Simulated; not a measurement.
# NaWO3, a composed functional: a self-consistent calculation at fixed positions

Program: an electronic-structure code (development build), plane waves with its own PAW datasets. The cell matches entry 1010419 of the Crystallography Open Database, at 0.970 times its volume per atom.

## Input

Lengths are in Å, energies in eV and positions fractional. Keys for the starting density, mixing and convergence are left out.

```yaml
crystal:
  lattice:
    - [3.81098618, 0.0, 0.0]
    - [0.0, 3.81098618, 0.0]
    - [0.0, 0.0, 3.81098618]
  atoms:
    - { symbol: Na, position: [0.0, 0.0, 0.0], spin: 0.0 }
    - { symbol: W, position: [0.5, 0.5, 0.5], spin: 1.0 }
    - { symbol: O, position: [0.5, 0.5, 0.0], spin: 0.0 }
    - { symbol: O, position: [0.0, 0.5, 0.5], spin: 0.0 }
    - { symbol: O, position: [0.5, 0.0, 0.5], spin: 0.0 }
kpoints:
  mp_grid: { grid: [3, 3, 3], shift: [0, 0, 0] }
magnetization:
  spin_polarized: true
scf:
  occupations: { method: methfessel_paxton, width: 0.0115 }
hamiltonian:
  pseudopotentials: { kind: paw }
  xc: { preset: r2scan0, exx: 0.165 }
basis:
  ecutwfc: 500
```

## Result

The hybrid ran on the mesh above. Its free energy and density were then corrected to a 5×5×5 mesh, by adding the change that an r2SCAN run showed between the two meshes.

- Free energy: -13591.1074 eV per cell, -2718.2215 eV per atom (its zero depends on the PAW datasets)
- Valence electrons: 41
- Spin: collinear
- Total spin moment of the cell: about 0.2 μB

Electrons near each atom are the smooth valence density's integral over a sphere (radii in Å: Na 1.40, W 1.40, O 0.95). The spheres may overlap, only waves up to 11 Å⁻¹ are summed, and the values aren't ionic charges. The spin moments are the program's own, from other spheres that don't overlap.

| Atom | Electrons | Spin moment, μB |
|---|---|---|
| Na 1 | 8.25 | 0.00 |
| W 2 | 13.69 | 0.14 |
| O 3 | 5.91 | 0.06 |
| O 4 | 5.91 | -0.01 |
| O 5 | 5.91 | 0.01 |

Long-wave Fourier components of the smooth valence density, as its integral over the cell times exp(-iG·r), in electrons:

| h k l | d, Å | Re | Im |
|---|---|---|---|
| 0 0 1 | 3.811 | -6.75 | 0.00 |
| 0 1 0 | 3.811 | -6.75 | 0.00 |
| 1 0 0 | 3.811 | -6.74 | 0.00 |
| 0 1 1 | 2.695 | 8.42 | 0.00 |
| 0 1 -1 | 2.695 | 8.42 | 0.00 |
| 1 0 1 | 2.695 | 8.42 | 0.00 |
| 1 0 -1 | 2.695 | 8.42 | 0.00 |
| 1 1 0 | 2.695 | 8.43 | 0.00 |
| 1 -1 0 | 2.695 | 8.42 | 0.00 |
| 1 1 1 | 2.200 | 11.4 | 0.00 |
| 1 1 -1 | 2.200 | 11.4 | 0.00 |
| 1 -1 1 | 2.200 | 11.4 | 0.00 |
| 1 -1 -1 | 2.200 | 11.4 | 0.00 |
| 0 0 2 | 1.905 | 17.3 | 0.00 |

This state isn't known to be the ground state.
